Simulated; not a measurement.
# PbPt3, PBE: a self-consistent calculation at fixed positions

Program: an electronic-structure code (development build), plane waves with its own PAW datasets. The cell is strained, with displaced atoms. It was generated, and needn't be a real material.

## Input

Lengths are in Å, energies in eV and positions fractional. Keys for the starting density, mixing and convergence are left out.

```yaml
crystal:
  lattice:
    - [4.08405, 0.002237, -0.011852]
    - [0.002237, 4.035178, -0.061675]
    - [-0.011852, -0.061675, 4.082281]
  atoms:
    - { symbol: Pb, position: [0.006702, 0.971194, 0.01116] }
    - { symbol: Pt, position: [0.997911, 0.52157, 0.492812] }
    - { symbol: Pt, position: [0.499723, 0.990203, 0.518368] }
    - { symbol: Pt, position: [0.46157, 0.475914, 0.990361] }
kpoints:
  mp_grid: { grid: [5, 5, 5], shift: [0.5, 0.0, 0.0] }
magnetization:
  spin_polarized: false
scf:
  occupations: { method: fermi_dirac }
  lower_state_search: "off"
hamiltonian:
  pseudopotentials: { kind: paw }
  xc: pbe
basis:
  ecutwfc: 420
```

## Result

- Free energy: -49475.3916 eV per cell, -12368.8479 eV per atom (its zero depends on the PAW datasets)
- Energy extrapolated to zero smearing: -49475.3712 eV per cell
- Valence electrons: 68
- k-points at the start of the run: 63
- Spin: not polarised

Electrons near each atom are the smooth valence density's integral over a sphere (radii in Å: Pb 1.40, Pt 1.40). The spheres may overlap, only waves up to 11 Å⁻¹ are summed, and the values aren't ionic charges.

| Atom | Electrons |
|---|---|
| Pb 1 | 12.25 |
| Pt 2 | 17.06 |
| Pt 3 | 17.04 |
| Pt 4 | 17.06 |

Long-wave Fourier components of the smooth valence density, as its integral over the cell times exp(-iG·r), in electrons:

| h k l | d, Å | Re | Im |
|---|---|---|---|
| 1 0 0 | 4.084 | -3.54 | -3.50 |
| 0 0 1 | 4.081 | -3.87 | 1.09 |
| 0 1 0 | 4.034 | -3.81 | 2.35 |
| 0 1 -1 | 2.913 | -3.53 | -2.95 |
| 1 0 -1 | 2.895 | -3.22 | -0.13 |
| 1 0 1 | 2.878 | -2.92 | -5.73 |
| 1 1 0 | 2.871 | -4.06 | 5.62 |
| 1 -1 0 | 2.869 | -3.38 | -1.56 |
| 0 1 1 | 2.826 | -3.10 | -1.77 |
| 1 1 -1 | 2.377 | 29.8 | 3.97 |
| 1 -1 1 | 2.366 | 29.8 | -0.19 |
| 1 -1 -1 | 2.328 | 29.6 | 0.72 |
| 1 1 1 | 2.320 | 28.7 | 2.86 |
| 2 0 0 | 2.042 | 23.5 | 2.90 |

This state isn't known to be the ground state.
